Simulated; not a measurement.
# Al2K2O4, PBE: a self-consistent calculation at fixed positions

Program: an electronic-structure code (development build), plane waves with its own PAW datasets. The cell matches entry 2105208 of the Crystallography Open Database, at 1.020 times its volume per atom.

## Input

Lengths are in Å, energies in eV and positions fractional. Keys for the starting density, mixing and convergence are left out.

```yaml
crystal:
  lattice:
    - [0.0, 3.942911, 3.942911]
    - [3.942911, 0.0, 3.942911]
    - [3.942911, 3.942911, 0.0]
  atoms:
    - { symbol: Al, position: [0.125, 0.125, 0.125] }
    - { symbol: Al, position: [0.875, 0.875, 0.875] }
    - { symbol: K, position: [0.375, 0.375, 0.375] }
    - { symbol: K, position: [0.625, 0.625, 0.625] }
    - { symbol: O, position: [0.0, 0.0, 0.0] }
    - { symbol: O, position: [0.5, 0.0, 0.0] }
    - { symbol: O, position: [0.0, 0.0, 0.5] }
    - { symbol: O, position: [0.0, 0.5, 0.0] }
kpoints:
  mp_grid: { grid: [4, 4, 4], shift: [0.0, 0.0, 0.0] }
magnetization:
  spin_polarized: false
scf:
  occupations: { method: fermi_dirac }
  lower_state_search: "off"
hamiltonian:
  pseudopotentials: { kind: paw }
  xc: pbe
basis:
  ecutwfc: 420
```

## Result

- Free energy: -6430.0923 eV per cell, -803.7615 eV per atom (its zero depends on the PAW datasets)
- Energy extrapolated to zero smearing: -6430.0923 eV per cell
- Valence electrons: 48
- k-points at the start of the run: 8
- Spin: not polarised

Electrons near each atom are the smooth valence density's integral over a sphere (radii in Å: Al 1.40, K 1.40, O 0.95). The spheres may overlap, only waves up to 11 Å⁻¹ are summed, and the values aren't ionic charges.

| Atom | Electrons |
|---|---|
| Al 1 | 5.20 |
| Al 2 | 5.20 |
| K 3 | 7.81 |
| K 4 | 7.81 |
| O 5 | 5.86 |
| O 6 | 5.86 |
| O 7 | 5.86 |
| O 8 | 5.86 |

Long-wave Fourier components of the smooth valence density, as its integral over the cell times exp(-iG·r), in electrons:

| h k l | d, Å | Re | Im |
|---|---|---|---|
| 0 1 0 | 4.553 | 3.57 | 0.00 |
| 1 0 0 | 4.553 | 3.57 | 0.00 |
| 0 0 1 | 4.553 | 3.57 | 0.00 |
| 1 1 1 | 4.553 | -3.57 | 0.00 |
| 1 2 1 | 2.788 | -9.96 | 0.00 |
| 1 -1 0 | 2.788 | 9.96 | 0.00 |
| 2 1 1 | 2.788 | -9.96 | 0.00 |
| 0 1 -1 | 2.788 | 9.96 | 0.00 |
| 1 0 -1 | 2.788 | 9.96 | 0.00 |
| 1 1 2 | 2.788 | -9.96 | 0.00 |
| 1 2 0 | 2.378 | 13.0 | 0.00 |
| 1 -1 1 | 2.378 | -13.0 | 0.00 |
| 1 -1 -1 | 2.378 | -13.0 | 0.00 |
| 2 1 0 | 2.378 | 13.0 | 0.00 |

This state isn't known to be the ground state.
